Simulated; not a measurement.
# Fe4O4Cl4, r2SCAN: a self-consistent calculation at fixed positions

Program: an electronic-structure code (development build), plane waves with its own PAW datasets. The cell matches entry 1010309 of the Crystallography Open Database, at 1.049 times its volume per atom.

## Input

Lengths are in Å, energies in eV and positions fractional. Keys for the starting density, mixing and convergence are left out.

```yaml
crystal:
  lattice:
    - [3.81045906, 8.07817321, 0.0]
    - [0.0, 8.07817321, 3.35320397]
    - [3.81045906, 0.0, 3.35320397]
  atoms:
    - { symbol: Fe, position: [0.2985, 0.7985, 0.7015] }
    - { symbol: Fe, position: [0.7985, 0.2985, 0.2015] }
    - { symbol: Fe, position: [0.2015, 0.7015, 0.2985] }
    - { symbol: Fe, position: [0.7015, 0.2015, 0.7985] }
    - { symbol: O, position: [0.4585, 0.4585, 0.5415] }
    - { symbol: O, position: [0.9585, 0.9585, 0.0415] }
    - { symbol: O, position: [0.0415, 0.0415, 0.4585] }
    - { symbol: O, position: [0.5415, 0.5415, 0.9585] }
    - { symbol: Cl, position: [0.1525, 0.1525, 0.8475] }
    - { symbol: Cl, position: [0.6525, 0.6525, 0.3475] }
    - { symbol: Cl, position: [0.3475, 0.3475, 0.1525] }
    - { symbol: Cl, position: [0.8475, 0.8475, 0.6525] }
kpoints:
  mp_grid: { grid: [4, 4, 4], shift: [0.0, 0.0, 0.0] }
magnetization:
  spin_polarized: true
scf:
  occupations: { method: fermi_dirac, width: 0.0756 }
hamiltonian:
  pseudopotentials: { kind: paw }
  xc: r2scan
basis:
  ecutwfc: 500
```

## Result

- Free energy: -24557.2655 eV per cell, -2046.4388 eV per atom (its zero depends on the PAW datasets)
- Energy extrapolated to zero smearing: -24557.2654 eV per cell
- Valence electrons: 116
- k-points at the start of the run: 36 (the crystal's symmetry wasn't imposed)
- Spin: collinear
- Total spin moment of the cell: about 0.0 μB

Electrons near each atom are the smooth valence density's integral over a sphere (radii in Å: Fe 1.40, O 0.95, Cl 1.28). The spheres may overlap, only waves up to 11 Å⁻¹ are summed, and the values aren't ionic charges. The spin moments are the program's own, from other spheres that don't overlap.

| Atom | Electrons | Spin moment, μB |
|---|---|---|
| Fe 1 | 15.66 | 3.70 |
| Fe 2 | 15.66 | -3.70 |
| Fe 3 | 15.66 | -3.70 |
| Fe 4 | 15.66 | 3.70 |
| O 5 | 5.73 | 0.00 |
| O 6 | 5.73 | 0.00 |
| O 7 | 5.73 | 0.00 |
| O 8 | 5.73 | 0.00 |
| Cl 9 | 6.24 | 0.00 |
| Cl 10 | 6.24 | 0.00 |
| Cl 11 | 6.24 | 0.00 |
| Cl 12 | 6.24 | 0.00 |

Long-wave Fourier components of the smooth valence density, as its integral over the cell times exp(-iG·r), in electrons:

| h k l | d, Å | Re | Im |
|---|---|---|---|
| 1 1 0 | 8.078 | 60.4 | 0.00 |
| 2 2 0 | 4.039 | 13.0 | 0.00 |
| 0 1 -1 | 3.446 | 0.00 | -33.2 |
| 2 1 1 | 3.446 | 0.00 | -33.2 |
| 1 0 -1 | 3.097 | 0.00 | 21.2 |
| 1 2 1 | 3.097 | 0.00 | 21.2 |
| 1 2 -1 | 2.772 | 0.00 | -17.9 |
| 3 2 1 | 2.772 | 0.00 | -17.9 |
| 3 3 0 | 2.693 | -0.59 | 0.00 |
| 2 1 -1 | 2.580 | 0.00 | 59.1 |
| 2 3 1 | 2.580 | 0.00 | 59.1 |
| 1 1 2 | 2.517 | -14.1 | 0.00 |
| 1 -1 0 | 2.517 | -14.0 | 0.00 |
| 0 0 2 | 2.403 | -21.9 | 0.00 |

This state isn't known to be the ground state.
